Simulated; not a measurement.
# SmBRh3, r2SCAN: a self-consistent calculation at fixed positions

Program: an electronic-structure code (development build), plane waves with its own PAW datasets. The cell is a known structure type with other elements put in, at an estimated volume. It was generated, and needn't be a real material.

## Input

Lengths are in Å, energies in eV and positions fractional. Keys for the starting density, mixing and convergence are left out.

```yaml
crystal:
  lattice:
    - [4.077027, 0.0, 0.0]
    - [0.0, 4.077027, 0.0]
    - [0.0, 0.0, 4.077027]
  atoms:
    - { symbol: Sm, position: [0.0, 0.0, 0.0] }
    - { symbol: B, position: [0.5, 0.5, 0.5] }
    - { symbol: Rh, position: [0.0, 0.5, 0.5] }
    - { symbol: Rh, position: [0.5, 0.0, 0.5] }
    - { symbol: Rh, position: [0.5, 0.5, 0.0] }
kpoints:
  mp_grid: { grid: [5, 5, 5], shift: [0.0, 0.0, 0.0] }
magnetization:
  spin_polarized: false
scf:
  occupations: { method: fermi_dirac }
  lower_state_search: "off"
hamiltonian:
  pseudopotentials: { kind: paw }
  xc: r2scan
basis:
  ecutwfc: 500
```

## Result

- Free energy: -27658.1488 eV per cell, -5531.6298 eV per atom (its zero depends on the PAW datasets)
- Energy extrapolated to zero smearing: -27657.9124 eV per cell
- Valence electrons: 70
- k-points at the start of the run: 10
- Spin: not polarised

Electrons near each atom are the smooth valence density's integral over a sphere (radii in Å: Sm 1.40, B 1.15, Rh 1.40). The spheres may overlap, only waves up to 11 Å⁻¹ are summed, and the values aren't ionic charges.

| Atom | Electrons |
|---|---|
| Sm 1 | 13.93 |
| B 2 | 3.71 |
| Rh 3 | 16.71 |
| Rh 4 | 16.71 |
| Rh 5 | 16.71 |

Long-wave Fourier components of the smooth valence density, as its integral over the cell times exp(-iG·r), in electrons:

| h k l | d, Å | Re | Im |
|---|---|---|---|
| 0 0 1 | 4.077 | -3.96 | 0.00 |
| 0 1 0 | 4.077 | -3.96 | 0.00 |
| 1 0 0 | 4.077 | -3.96 | 0.00 |
| 0 1 1 | 2.883 | -0.84 | 0.00 |
| 0 1 -1 | 2.883 | -0.84 | 0.00 |
| 1 0 1 | 2.883 | -0.84 | 0.00 |
| 1 0 -1 | 2.883 | -0.84 | 0.00 |
| 1 1 0 | 2.883 | -0.84 | 0.00 |
| 1 -1 0 | 2.883 | -0.84 | 0.00 |
| 1 1 1 | 2.354 | 30.7 | 0.00 |
| 1 1 -1 | 2.354 | 30.7 | 0.00 |
| 1 -1 1 | 2.354 | 30.7 | 0.00 |
| 1 -1 -1 | 2.354 | 30.7 | 0.00 |
| 0 0 2 | 2.038 | 26.3 | 0.00 |

A later search on this cell and these settings reached a state 94 meV per atom lower, so the state above isn't the ground state.
